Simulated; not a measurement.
# Ba4I4F4, PBE: a self-consistent calculation at fixed positions

Program: an electronic-structure code (development build), plane waves with its own PAW datasets. The cell is a slab in vacuum. It was generated, and needn't be a real material.

## Input

Lengths are in Å, energies in eV and positions fractional. Keys for the starting density, mixing and convergence are left out.

```yaml
crystal:
  lattice:
    - [4.647712, 0.0, 0.0]
    - [-0.050378, 7.815772, 0.0]
    - [0.0, 0.0, 21.716027]
  atoms:
    - { symbol: Ba, position: [0.300974, 0.214488, 0.153481] }
    - { symbol: Ba, position: [0.229343, 0.200751, 0.385954] }
    - { symbol: Ba, position: [0.704567, 0.839306, 0.068223] }
    - { symbol: Ba, position: [0.768428, 0.848516, 0.266061] }
    - { symbol: I, position: [0.216502, 0.656353, 0.155101] }
    - { symbol: I, position: [0.236887, 0.656312, 0.379097] }
    - { symbol: I, position: [0.732046, 0.355201, 0.055064] }
    - { symbol: I, position: [0.77022, 0.339159, 0.272455] }
    - { symbol: F, position: [0.267139, 0.988182, 0.044113] }
    - { symbol: F, position: [0.254331, 0.009982, 0.265844] }
    - { symbol: F, position: [0.751047, 0.998281, 0.158687] }
    - { symbol: F, position: [0.674849, 0.01707, 0.37825] }
kpoints:
  mp_grid: { grid: [4, 3, 1], shift: [0.0, 0.0, 0.0] }
magnetization:
  spin_polarized: false
scf:
  occupations: { method: fermi_dirac }
  lower_state_search: "off"
hamiltonian:
  pseudopotentials: { kind: paw }
  xc: pbe
basis:
  ecutwfc: 420
```

## Result

- Free energy: -57104.1670 eV per cell, -4758.6806 eV per atom (its zero depends on the PAW datasets)
- Energy extrapolated to zero smearing: -57104.1670 eV per cell
- Valence electrons: 136
- k-points at the start of the run: 7
- Spin: not polarised

Electrons near each atom are the smooth valence density's integral over a sphere (radii in Å: Ba 1.40, I 1.40, F 0.96). The spheres may overlap, only waves up to 11 Å⁻¹ are summed, and the values aren't ionic charges.

| Atom | Electrons |
|---|---|
| Ba 1 | 7.34 |
| Ba 2 | 7.30 |
| Ba 3 | 7.42 |
| Ba 4 | 7.33 |
| I 5 | 15.20 |
| I 6 | 15.12 |
| I 7 | 15.17 |
| I 8 | 15.16 |
| F 9 | 6.67 |
| F 10 | 6.68 |
| F 11 | 6.72 |
| F 12 | 6.66 |

Long-wave Fourier components of the smooth valence density, as its integral over the cell times exp(-iG·r), in electrons:

| h k l | d, Å | Re | Im |
|---|---|---|---|
| 0 0 1 | 21.716 | 21.6 | -95.6 |
| 0 0 2 | 10.858 | -16.6 | -10.8 |
| 0 1 0 | 7.816 | 5.31 | -2.17 |
| 0 1 1 | 7.354 | 0.59 | -8.43 |
| 0 1 -1 | 7.354 | 1.25 | -0.31 |
| 0 0 3 | 7.239 | 15.0 | -27.7 |
| 0 1 2 | 6.343 | -2.20 | -0.27 |
| 0 1 -2 | 6.343 | -2.03 | -0.20 |
| 0 0 4 | 5.429 | -18.3 | -16.7 |
| 0 1 3 | 5.311 | 7.81 | -6.96 |
| 0 1 -3 | 5.311 | -5.57 | -11.2 |
| 1 0 0 | 4.648 | -1.82 | -0.45 |
| 1 0 1 | 4.545 | -3.94 | 11.5 |
| 1 0 -1 | 4.545 | -1.23 | 13.2 |

This state isn't known to be the ground state.
